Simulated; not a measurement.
# Bi2Si2Pt8, a composed functional: a self-consistent calculation at fixed positions

Program: an electronic-structure code (development build), plane waves with its own PAW datasets. The cell is a known structure type with other elements put in, then strained and with its atoms displaced. It was generated, and needn't be a real material.

## Input

Lengths are in Å, energies in eV and positions fractional. Keys for the starting density, mixing and convergence are left out.

```yaml
crystal:
  lattice:
    - [4.399481, 0.005119, -0.01463]
    - [2.189918, -8.370098, -0.028247]
    - [0.021006, -0.015661, -6.30186]
  atoms:
    - { symbol: Bi, position: [0.332647, 0.36606, 0.741177] }
    - { symbol: Bi, position: [0.666431, 0.635436, 0.249118] }
    - { symbol: Si, position: [0.107756, 0.836186, 0.727593] }
    - { symbol: Si, position: [0.912575, 0.166248, 0.24514] }
    - { symbol: Pt, position: [0.000441, 0.001465, 0.99985] }
    - { symbol: Pt, position: [0.993373, 0.002103, 0.507154] }
    - { symbol: Pt, position: [0.614135, 0.781189, 0.741744] }
    - { symbol: Pt, position: [0.38365, 0.215897, 0.232628] }
    - { symbol: Pt, position: [0.144057, 0.64761, 0.513812] }
    - { symbol: Pt, position: [0.839758, 0.360937, 0.020923] }
    - { symbol: Pt, position: [0.822875, 0.365066, 0.473885] }
    - { symbol: Pt, position: [0.137984, 0.64561, 0.008823] }
kpoints:
  mp_grid: { grid: [4, 2, 3], shift: [0.0, 0.0, 0.5] }
magnetization:
  spin_polarized: false
scf:
  occupations: { method: cold, width: 0.0313 }
  lower_state_search: "off"
hamiltonian:
  pseudopotentials: { kind: paw }
  xc: { exchange: r2scan, correlation: pbesol }
basis:
  ecutwfc: 500
```

## Result

- Free energy: -126532.8205 eV per cell, -10544.4017 eV per atom (its zero depends on the PAW datasets)
- Energy extrapolated to zero smearing: -126532.8200 eV per cell
- Valence electrons: 182
- k-points at the start of the run: 14
- Spin: not polarised

Electrons near each atom are the smooth valence density's integral over a sphere (radii in Å: Bi 1.40, Si 1.40, Pt 1.40). The spheres may overlap, only waves up to 11 Å⁻¹ are summed, and the values aren't ionic charges.

| Atom | Electrons |
|---|---|
| Bi 1 | 12.88 |
| Bi 2 | 13.03 |
| Si 3 | 6.12 |
| Si 4 | 5.92 |
| Pt 5 | 17.21 |
| Pt 6 | 17.38 |
| Pt 7 | 17.16 |
| Pt 8 | 17.17 |
| Pt 9 | 17.31 |
| Pt 10 | 17.25 |
| Pt 11 | 17.23 |
| Pt 12 | 17.12 |

Long-wave Fourier components of the smooth valence density, as its integral over the cell times exp(-iG·r), in electrons:

| h k l | d, Å | Re | Im |
|---|---|---|---|
| 0 1 0 | 8.373 | -16.2 | 1.02 |
| 0 0 1 | 6.302 | 0.09 | -3.43 |
| 0 1 1 | 5.047 | -19.4 | 0.44 |
| 0 1 -1 | 5.023 | 20.3 | -5.52 |
| 1 0 0 | 4.258 | 30.9 | 2.79 |
| 1 1 0 | 4.253 | 18.6 | 0.50 |
| 0 2 0 | 4.186 | -13.7 | -0.32 |
| 1 1 1 | 3.538 | -9.82 | -0.41 |
| 1 0 1 | 3.536 | 5.99 | -2.74 |
| 1 0 -1 | 3.519 | -3.66 | -0.30 |
| 1 1 -1 | 3.513 | 5.50 | 0.10 |
| 0 2 1 | 3.495 | -27.3 | -0.73 |
| 0 2 -1 | 3.479 | 25.5 | -2.68 |
| 1 -1 0 | 3.459 | 5.55 | -4.83 |

This state isn't known to be the ground state.
